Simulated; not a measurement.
# ZnCr2, a composed functional +U: a self-consistent calculation at fixed positions

Program: an electronic-structure code (development build), plane waves with its own PAW datasets. The cell is a known structure type with other elements put in, then strained and with its atoms displaced. It was generated, and needn't be a real material.

## Input

Lengths are in Å, energies in eV and positions fractional. Keys for the starting density, mixing and convergence are left out.

```yaml
crystal:
  lattice:
    - [3.111728, 0.014197, 0.085986]
    - [-1.543569, 2.72193, 0.001702]
    - [-1.416848, 0.983556, 5.058194]
  atoms:
    - { symbol: Zn, position: [0.0427, 0.028679, 0.99009] }
    - { symbol: Cr, position: [0.274801, 0.780474, 0.752453] }
    - { symbol: Cr, position: [0.807518, 0.29067, 0.289139] }
kpoints:
  mp_grid: { grid: [7, 7, 4], shift: [0.0, 0.5, 0.0] }
magnetization:
  spin_polarized: false
scf:
  occupations: { method: fermi_dirac }
  lower_state_search: "off"
hamiltonian:
  pseudopotentials: { kind: paw }
  xc: { exchange: { slater: 0.32, rpw86: 0.68 }, correlation: pbe }
  hubbard: { projectors: atomic, sites: [{ species: Cr, l: d, u_eff: 1.27 }] }
basis:
  ecutwfc: 420
```

## Result

- Free energy: -10032.7433 eV per cell, -3344.2478 eV per atom (its zero depends on the PAW datasets)
- Energy extrapolated to zero smearing: -10032.6557 eV per cell
- Valence electrons: 40
- k-points at the start of the run: 99
- Spin: not polarised

Electrons near each atom are the smooth valence density's integral over a sphere (radii in Å: Zn 1.40, Cr 1.40). The spheres may overlap, only waves up to 11 Å⁻¹ are summed, and the values aren't ionic charges.

| Atom | Electrons |
|---|---|
| Zn 1 | 12.51 |
| Cr 2 | 13.64 |
| Cr 3 | 13.22 |

Eigenvalues of the Hubbard occupation matrices (for one spin):

- Cr 2 3d: 0.57 0.60 0.62 0.68 0.69
- Cr 3 3d: 0.57 0.60 0.61 0.64 0.66

Long-wave Fourier components of the smooth valence density, as its integral over the cell times exp(-iG·r), in electrons:

| h k l | d, Å | Re | Im |
|---|---|---|---|
| 0 0 1 | 5.079 | 7.66 | 1.02 |
| 1 0 0 | 2.697 | 9.32 | -2.58 |
| 0 1 0 | 2.671 | 7.15 | -1.24 |
| 1 -1 -1 | 2.637 | 8.41 | -1.08 |
| 0 1 1 | 2.595 | -7.92 | 4.86 |
| 1 -1 0 | 2.563 | -8.94 | -0.09 |
| 0 0 2 | 2.539 | -7.97 | 5.10 |
| 1 0 -1 | 2.504 | -9.03 | -0.37 |
| 1 0 1 | 2.277 | 20.4 | -6.98 |
| 0 1 -1 | 2.185 | 20.8 | -2.96 |
| 1 -1 -2 | 2.167 | 20.3 | 1.72 |
| 0 1 2 | 2.066 | 9.51 | -1.96 |
| 1 -1 1 | 2.049 | 8.81 | -0.58 |
| 1 0 -2 | 1.965 | 7.27 | -2.37 |

This state isn't known to be the ground state.
